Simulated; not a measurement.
# NaOCN, a composed functional: a self-consistent calculation at fixed positions

Program: an electronic-structure code (development build), plane waves with its own PAW datasets. The cell matches entry 1010310 of the Crystallography Open Database, at 1.016 times its volume per atom.

## Input

Lengths are in Å, energies in eV and positions fractional. Keys for the starting density, mixing and convergence are left out.

```yaml
crystal:
  lattice:
    - [1.181065, -3.394413, 0.0]
    - [0.0, 1.902677, -3.049062]
    - [4.287293, 3.394413, 0.0]
  atoms:
    - { symbol: Na, position: [0.5, 0.5, 0.5] }
    - { symbol: O, position: [0.92, 0.08, 0.76] }
    - { symbol: C, position: [0.995, 0.005, 0.985] }
    - { symbol: "N", position: [0.075, 0.925, 0.225] }
kpoints:
  mp_grid: { grid: [6, 6, 4], shift: [0.0, 0.0, 0.0] }
magnetization:
  spin_polarized: false
scf:
  occupations: { method: fermi_dirac }
  lower_state_search: "off"
hamiltonian:
  pseudopotentials: { kind: paw }
  xc: { exchange: r2scan, correlation: pbesol }
basis:
  ecutwfc: 500
```

## Result

- Free energy: -2699.9990 eV per cell, -674.9997 eV per atom (its zero depends on the PAW datasets)
- Energy extrapolated to zero smearing: -2699.9990 eV per cell
- Valence electrons: 24
- k-points at the start of the run: 47
- Spin: not polarised

Electrons near each atom are the smooth valence density's integral over a sphere (radii in Å: Na 1.40, O 0.95, C 1.06, N 1.02). The spheres may overlap, only waves up to 11 Å⁻¹ are summed, and the values aren't ionic charges.

| Atom | Electrons |
|---|---|
| Na 1 | 8.28 |
| O 2 | 6.19 |
| C 3 | 5.84 |
| N 4 | 5.32 |

Long-wave Fourier components of the smooth valence density, as its integral over the cell times exp(-iG·r), in electrons:

| h k l | d, Å | Re | Im |
|---|---|---|---|
| 0 0 1 | 5.059 | -3.75 | 1.13 |
| 0 1 0 | 3.049 | 2.54 | -0.64 |
| 1 0 0 | 3.049 | 2.54 | 0.64 |
| 1 -1 -1 | 3.049 | 2.54 | -0.64 |
| 0 1 1 | 2.880 | 12.9 | 1.08 |
| 1 0 -1 | 2.880 | 12.9 | -1.08 |
| 1 -1 0 | 2.880 | 12.9 | 1.08 |
| 0 0 2 | 2.530 | 1.05 | -0.28 |
| 0 1 -1 | 2.406 | 5.12 | -0.98 |
| 1 0 1 | 2.406 | 5.12 | 0.98 |
| 1 -1 -2 | 2.406 | 5.12 | -0.98 |
| 0 1 2 | 2.173 | -8.81 | 0.50 |
| 1 -1 1 | 2.173 | -8.81 | 0.50 |
| 1 0 -2 | 2.173 | -8.81 | -0.50 |

This state isn't known to be the ground state.
